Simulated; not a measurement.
# NdGa2Au, PBE: a self-consistent calculation at fixed positions

Program: an electronic-structure code (development build), plane waves with its own PAW datasets. The cell is a known structure type with other elements put in, then strained and with its atoms displaced. It was generated, and needn't be a real material.

## Input

Lengths are in Å, energies in eV and positions fractional. Keys for the starting density, mixing and convergence are left out.

```yaml
crystal:
  lattice:
    - [-0.003799, 3.293683, 3.291483]
    - [3.281562, 0.004743, 3.28294]
    - [3.289694, 3.293272, -0.003389]
  atoms:
    - { symbol: Nd, position: [0.990345, 0.970501, 0.039038] }
    - { symbol: Ga, position: [0.298734, 0.174476, 0.258139] }
    - { symbol: Ga, position: [0.720505, 0.760279, 0.744624] }
    - { symbol: Au, position: [0.469828, 0.461015, 0.533207] }
kpoints:
  mp_grid: { grid: [5, 5, 5], shift: [0.0, 0.5, 0.0] }
magnetization:
  spin_polarized: false
scf:
  occupations: { method: fermi_dirac }
  lower_state_search: "off"
hamiltonian:
  pseudopotentials: { kind: paw }
  xc: pbe
basis:
  ecutwfc: 420
```

## Result

- Free energy: -28046.1839 eV per cell, -7011.5460 eV per atom (its zero depends on the PAW datasets)
- Energy extrapolated to zero smearing: -28045.9215 eV per cell
- Valence electrons: 59
- k-points at the start of the run: 63
- Spin: not polarised

Electrons near each atom are the smooth valence density's integral over a sphere (radii in Å: Nd 1.40, Ga 1.40, Au 1.40). The spheres may overlap, only waves up to 11 Å⁻¹ are summed, and the values aren't ionic charges.

| Atom | Electrons |
|---|---|
| Nd 1 | 11.84 |
| Ga 2 | 12.29 |
| Ga 3 | 12.27 |
| Au 4 | 17.93 |

Long-wave Fourier components of the smooth valence density, as its integral over the cell times exp(-iG·r), in electrons:

| h k l | d, Å | Re | Im |
|---|---|---|---|
| 1 0 0 | 3.803 | -10.2 | -1.79 |
| 0 0 1 | 3.802 | -6.28 | 0.80 |
| 1 1 1 | 3.797 | -4.72 | -3.07 |
| 0 1 0 | 3.790 | 0.12 | -0.72 |
| 1 0 1 | 3.291 | 1.57 | -0.34 |
| 1 1 0 | 3.289 | -0.33 | 4.36 |
| 0 1 1 | 3.288 | 1.68 | -3.64 |
| 1 0 -1 | 2.329 | 27.4 | 3.95 |
| 2 1 1 | 2.328 | 27.3 | 4.98 |
| 1 1 2 | 2.327 | 28.4 | 1.06 |
| 0 1 -1 | 2.325 | 26.3 | 8.82 |
| 1 -1 0 | 2.324 | 26.1 | -4.54 |
| 1 2 1 | 2.321 | 26.2 | 9.82 |
| 2 1 0 | 1.986 | 0.35 | -2.87 |

This state isn't known to be the ground state.
